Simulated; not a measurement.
# C6N2Br2, HSE06: a self-consistent calculation at fixed positions

Program: an electronic-structure code (development build), plane waves with its own PAW datasets. The cell matches entry 7155755 of the Crystallography Open Database, at 1.021 times its volume per atom.

## Input

Lengths are in Å, energies in eV and positions fractional. Keys for the starting density, mixing and convergence are left out.

```yaml
crystal:
  lattice:
    - [5.130195, 0.0, 0.0]
    - [0.0, 6.216044, 0.0]
    - [-0.624182, 0.0, 6.215087]
  atoms:
    - { symbol: C, position: [0.0347, 0.25, 0.7405] }
    - { symbol: C, position: [0.9653, 0.75, 0.2595] }
    - { symbol: C, position: [0.8902, 0.25, 0.8805] }
    - { symbol: C, position: [0.1098, 0.75, 0.1195] }
    - { symbol: C, position: [0.7189, 0.25, 0.039] }
    - { symbol: C, position: [0.2811, 0.75, 0.961] }
    - { symbol: "N", position: [0.5766, 0.25, 0.1721] }
    - { symbol: "N", position: [0.4234, 0.75, 0.8279] }
    - { symbol: Br, position: [0.24708, 0.25, 0.52785] }
    - { symbol: Br, position: [0.75292, 0.75, 0.47215] }
kpoints:
  mp_grid: { grid: [3, 2, 2], shift: [0, 0, 0] }
magnetization:
  spin_polarized: false
scf:
  occupations: { method: fermi_dirac }
hamiltonian:
  pseudopotentials: { kind: paw }
  xc: hse06
basis:
  ecutwfc: 420
```

## Result

The hybrid ran on the mesh above. Its free energy and density were then corrected to a 4×3×3 mesh, by adding the change that a PBE run showed between the two meshes.

- Free energy: -7834.9170 eV per cell, -783.4917 eV per atom (its zero depends on the PAW datasets)
- Valence electrons: 48
- k-points at the start of the run: 8
- Spin: not polarised

Electrons near each atom are the smooth valence density's integral over a sphere (radii in Å: C 1.06, N 1.02, Br 1.40). The spheres may overlap, only waves up to 11 Å⁻¹ are summed, and the values aren't ionic charges.

| Atom | Electrons |
|---|---|
| C 1 | 4.43 |
| C 2 | 4.43 |
| C 3 | 4.72 |
| C 4 | 4.72 |
| C 5 | 4.96 |
| C 6 | 4.96 |
| N 7 | 5.26 |
| N 8 | 5.26 |
| Br 9 | 6.24 |
| Br 10 | 6.24 |

Long-wave Fourier components of the smooth valence density, as the integral over the cell of the density times exp(-iG·r), in electrons:

| h k l | d, Å | Re | Im |
|---|---|---|---|
| 0 0 1 | 6.215 | 4.59 | 0.00 |
| 1 0 0 | 5.104 | 2.55 | 0.00 |
| 0 1 1 | 4.395 | 2.98 | 0.00 |
| 0 1 -1 | 4.395 | -2.98 | 0.00 |
| 1 0 -1 | 4.153 | -6.43 | 0.00 |
| 1 1 0 | 3.945 | 3.46 | 0.00 |
| 1 -1 0 | 3.945 | -3.46 | 0.00 |
| 1 0 1 | 3.764 | 2.96 | 0.00 |
| 1 1 -1 | 3.454 | 1.67 | 0.00 |
| 1 -1 -1 | 3.454 | -1.67 | 0.00 |
| 1 1 1 | 3.220 | 27.5 | 0.00 |
| 1 -1 1 | 3.220 | -27.5 | 0.00 |
| 0 2 0 | 3.108 | -26.7 | 0.00 |
| 0 0 2 | 3.107 | 1.23 | 0.00 |

This state isn't known to be the ground state.
